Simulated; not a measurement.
# TaC, r2SCAN: a self-consistent calculation at fixed positions

Program: an electronic-structure code (development build), plane waves with its own PAW datasets. The cell is a crystal's, with a point defect. It was generated, and needn't be a real material.

## Input

Lengths are in Å, energies in eV and positions fractional. Keys for the starting density, mixing and convergence are left out.

```yaml
crystal:
  lattice:
    - [3.066121, -0.00546, 0.028652]
    - [-1.537789, 2.655491, -0.019665]
    - [0.045631, -0.009818, 4.727574]
  atoms:
    - { symbol: Ta, position: [0.346187, 0.723093, 0.296363] }
    - { symbol: C, position: [0.00399, 0.884895, 0.975774] }
kpoints:
  mp_grid: { grid: [7, 7, 4], shift: [0.0, 0.0, 0.0] }
magnetization:
  spin_polarized: false
scf:
  occupations: { method: fermi_dirac }
  lower_state_search: "off"
hamiltonian:
  pseudopotentials: { kind: paw }
  xc: r2scan
basis:
  ecutwfc: 500
```

## Result

- Free energy: -10191.8862 eV per cell, -5095.9431 eV per atom (its zero depends on the PAW datasets)
- Energy extrapolated to zero smearing: -10191.8546 eV per cell
- Valence electrons: 17
- k-points at the start of the run: 99
- Spin: not polarised

Electrons near each atom are the smooth valence density's integral over a sphere (radii in Å: Ta 1.40, C 1.06). The spheres may overlap, only waves up to 11 Å⁻¹ are summed, and the values aren't ionic charges.

| Atom | Electrons |
|---|---|
| Ta 1 | 11.14 |
| C 2 | 3.44 |

Long-wave Fourier components of the smooth valence density, as its integral over the cell times exp(-iG·r), in electrons:

| h k l | d, Å | Re | Im |
|---|---|---|---|
| 0 0 1 | 4.727 | 0.54 | -8.65 |
| 1 -1 0 | 2.658 | -2.54 | 2.47 |
| 0 1 0 | 2.653 | 0.58 | 6.72 |
| 1 0 0 | 2.650 | -1.18 | -4.51 |
| 0 0 2 | 2.364 | -2.62 | 3.09 |
| 1 -1 1 | 2.336 | 5.10 | 1.34 |
| 1 0 1 | 2.326 | -1.37 | 3.64 |
| 0 1 -1 | 2.317 | -2.79 | -1.01 |
| 0 1 1 | 2.309 | 5.56 | 0.78 |
| 1 -1 -1 | 2.299 | -1.18 | -5.17 |
| 1 0 -1 | 2.298 | 5.74 | -1.67 |
| 1 -1 2 | 1.783 | 1.01 | -3.09 |
| 1 0 2 | 1.777 | 3.21 | 1.05 |
| 0 1 -2 | 1.768 | 2.44 | -1.50 |

This state isn't known to be the ground state.
